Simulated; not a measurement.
# I2Cu2, RPBE with spin-orbit coupling: a self-consistent calculation at fixed positions

Program: an electronic-structure code (development build), plane waves with its own PAW datasets. The cell matches entry 7222858 of the Crystallography Open Database, at 1.013 times its volume per atom.

## Input

Lengths are in Å, energies in eV and positions fractional. Keys for the starting density, mixing and convergence are left out.

```yaml
crystal:
  lattice:
    - [4.32802885, 0.0, 0.0]
    - [-2.16401442, 3.74818344, 0.0]
    - [0.0, 0.0, 7.11965767]
  atoms:
    - { symbol: I, position: [0.3333, 0.6667, 0.0] }
    - { symbol: I, position: [0.6666, 0.3333, 0.5] }
    - { symbol: Cu, position: [0.3333, 0.6667, 0.375], spin: 1, spin_axis: [0.0, 0.0, 1.0] }
    - { symbol: Cu, position: [0.6666, 0.3333, 0.875], spin: 1, spin_axis: [0.0, 0.0, 1.0] }
kpoints:
  mp_grid: { grid: [5, 5, 3], shift: [0.0, 0.0, 0.0] }
magnetization:
  noncollinear: true
  spin_orbit: true
scf:
  occupations: { method: fermi_dirac }
hamiltonian:
  pseudopotentials: { kind: paw_fr }
  xc: rpbe
basis:
  ecutwfc: 420
```

## Result

- Free energy: -28312.1705 eV per cell, -7078.0426 eV per atom (its zero depends on the PAW datasets)
- Energy extrapolated to zero smearing: -28312.1704 eV per cell
- Valence electrons: 72
- k-points at the start of the run: 22
- Spin: spinor wavefunctions, with every site's spin moment under 0.01 μB

Electrons near each atom are the smooth valence density's integral over a sphere (radii in Å: I 1.40, Cu 1.40). The spheres may overlap, only waves up to 11 Å⁻¹ are summed, and the values aren't ionic charges.

| Atom | Electrons |
|---|---|
| I 1 | 15.17 |
| I 2 | 15.17 |
| Cu 3 | 18.38 |
| Cu 4 | 18.38 |

Long-wave Fourier components of the smooth valence density, as its integral over the cell times exp(-iG·r), in electrons:

| h k l | d, Å | Re | Im |
|---|---|---|---|
| 0 1 0 | 3.748 | -27.8 | 0.00 |
| 1 0 0 | 3.748 | -27.8 | -0.01 |
| 1 -1 0 | 3.748 | -27.8 | -0.01 |
| 0 0 2 | 3.560 | 23.0 | 31.2 |
| 0 1 1 | 3.317 | 18.6 | 0.34 |
| 0 1 -1 | 3.317 | -18.6 | 0.34 |
| 1 0 1 | 3.317 | -18.6 | -0.34 |
| 1 0 -1 | 3.317 | 18.6 | -0.33 |
| 1 -1 1 | 3.317 | 18.6 | 0.34 |
| 1 -1 -1 | 3.317 | -18.6 | 0.33 |
| 0 1 2 | 2.581 | -8.76 | -13.5 |
| 0 1 -2 | 2.581 | -8.76 | 13.5 |
| 1 0 2 | 2.581 | -8.76 | -13.5 |
| 1 0 -2 | 2.581 | -8.77 | 13.5 |

This state isn't known to be the ground state.
